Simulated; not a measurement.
# CuCl2Ca2O, PBE +U: a self-consistent calculation at fixed positions

Program: an electronic-structure code (development build), plane waves with its own PAW datasets. The cell is a crystal's, with a point defect. It was generated, and needn't be a real material.

## Input

Lengths are in Å, energies in eV and positions fractional. Keys for the starting density, mixing and convergence are left out.

```yaml
crystal:
  lattice:
    - [-0.012147, 3.832334, 0.036772]
    - [3.860739, -0.012147, 0.022719]
    - [1.880149, 1.838641, -6.931462]
  atoms:
    - { symbol: Cu, position: [0.49935, 0.494585, 0.998723] }
    - { symbol: Cl, position: [0.319876, 0.311088, 0.367778] }
    - { symbol: Cl, position: [0.676014, 0.674129, 0.639204] }
    - { symbol: Ca, position: [0.099223, 0.103456, 0.791598] }
    - { symbol: Ca, position: [0.895788, 0.886637, 0.212975] }
    - { symbol: O, position: [0.006028, 0.507528, 0.997148] }
kpoints:
  mp_grid: { grid: [5, 5, 3], shift: [0.0, 0.5, 0.0] }
magnetization:
  spin_polarized: true
  magnetic_field: 60.26
scf:
  occupations: { method: gaussian, width: 0.2263 }
hamiltonian:
  pseudopotentials: { kind: paw }
  xc: pbe
  hubbard:
    projectors: all-electron-ortho-atomic
    sites: [{ species: Cu, l: d, u_eff: 1.3 }]
basis:
  ecutwfc: 420
```

## Result

- Free energy: -12992.6590 eV per cell, -2165.4432 eV per atom (its zero depends on the PAW datasets)
- Energy extrapolated to zero smearing: -12992.6310 eV per cell
- Valence electrons: 59
- k-points at the start of the run: 38
- Spin: collinear, with every site's spin moment under 0.01 μB

Electrons near each atom are the smooth valence density's integral over a sphere (radii in Å: Cu 1.40, Cl 1.28, Ca 1.40, O 0.95). The spheres may overlap, only waves up to 11 Å⁻¹ are summed, and the values aren't ionic charges.

| Atom | Electrons |
|---|---|
| Cu 1 | 18.98 |
| Cl 2 | 6.29 |
| Cl 3 | 6.31 |
| Ca 4 | 8.55 |
| Ca 5 | 8.53 |
| O 6 | 5.71 |

Eigenvalues of the Hubbard occupation matrices (spin up; spin down):

- Cu 1 3d: 0.90 0.99 0.99 0.99 0.99; 0.90 0.99 0.99 0.99 0.99

Long-wave Fourier components of the smooth valence density, as its integral over the cell times exp(-iG·r), in electrons:

| h k l | d, Å | Re | Im |
|---|---|---|---|
| 0 0 1 | 6.960 | 19.8 | 0.37 |
| 0 1 0 | 3.732 | -14.3 | -0.16 |
| 1 0 0 | 3.713 | -4.27 | -0.15 |
| 0 1 1 | 3.708 | -13.9 | -0.43 |
| 1 0 1 | 3.676 | -4.23 | -0.24 |
| 0 0 2 | 3.480 | 8.25 | 0.79 |
| 0 1 -1 | 2.986 | -16.9 | 0.16 |
| 1 0 -1 | 2.984 | -7.63 | -0.10 |
| 0 1 2 | 2.950 | -16.4 | -0.66 |
| 1 0 2 | 2.926 | -8.24 | -0.42 |
| 1 -1 0 | 2.728 | 26.0 | -0.83 |
| 1 1 1 | 2.711 | 25.9 | 1.49 |
| 1 1 0 | 2.546 | 8.35 | 0.77 |
| 1 -1 -1 | 2.545 | 8.66 | -0.45 |

This state isn't known to be the ground state.
